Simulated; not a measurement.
# ZnY, r2SCAN: a self-consistent calculation at fixed positions

Program: an electronic-structure code (development build), plane waves with its own PAW datasets. The cell is a known structure type with other elements put in, then strained and with its atoms displaced. It was generated, and needn't be a real material.

## Input

Lengths are in Å, energies in eV and positions fractional. Keys for the starting density, mixing and convergence are left out.

```yaml
crystal:
  lattice:
    - [3.508189, -0.017109, -0.025753]
    - [-0.017109, 3.48018, 0.053609]
    - [-0.025753, 0.053609, 3.436336]
  atoms:
    - { symbol: Zn, position: [0.059744, 0.929944, 0.005572] }
    - { symbol: "Y", position: [0.582715, 0.417632, 0.452835] }
kpoints:
  mp_grid: { grid: [5, 5, 5], shift: [0.0, 0.5, 0.0] }
magnetization:
  spin_polarized: false
scf:
  occupations: { method: fermi_dirac }
  lower_state_search: "off"
hamiltonian:
  pseudopotentials: { kind: paw }
  xc: r2scan
basis:
  ecutwfc: 500
```

## Result

- Free energy: -7186.0692 eV per cell, -3593.0346 eV per atom (its zero depends on the PAW datasets)
- Energy extrapolated to zero smearing: -7186.0392 eV per cell
- Valence electrons: 23
- k-points at the start of the run: 63
- Spin: not polarised

Electrons near each atom are the smooth valence density's integral over a sphere (radii in Å: Zn 1.40, Y 1.40). The spheres may overlap, only waves up to 11 Å⁻¹ are summed, and the values aren't ionic charges.

| Atom | Electrons |
|---|---|
| Zn 1 | 11.39 |
| Y 2 | 8.90 |

Long-wave Fourier components of the smooth valence density, as its integral over the cell times exp(-iG·r), in electrons:

| h k l | d, Å | Re | Im |
|---|---|---|---|
| 1 0 0 | 3.508 | 3.23 | -0.31 |
| 0 1 0 | 3.479 | 2.99 | 0.88 |
| 0 0 1 | 3.435 | 3.35 | -2.10 |
| 0 1 1 | 2.483 | 9.69 | 5.90 |
| 1 -1 0 | 2.482 | 7.20 | -8.95 |
| 1 0 -1 | 2.472 | 9.82 | -5.42 |
| 1 1 0 | 2.458 | 11.4 | 0.48 |
| 1 0 1 | 2.436 | 10.6 | -3.83 |
| 0 1 -1 | 2.407 | 10.3 | 4.21 |
| 1 -1 -1 | 2.043 | 3.83 | -1.52 |
| 1 1 1 | 2.010 | 3.48 | -0.67 |
| 1 1 -1 | 1.988 | 3.46 | 1.48 |
| 1 -1 1 | 1.981 | 2.00 | -2.76 |
| 2 0 0 | 1.754 | 5.21 | -5.68 |

This state isn't known to be the ground state.
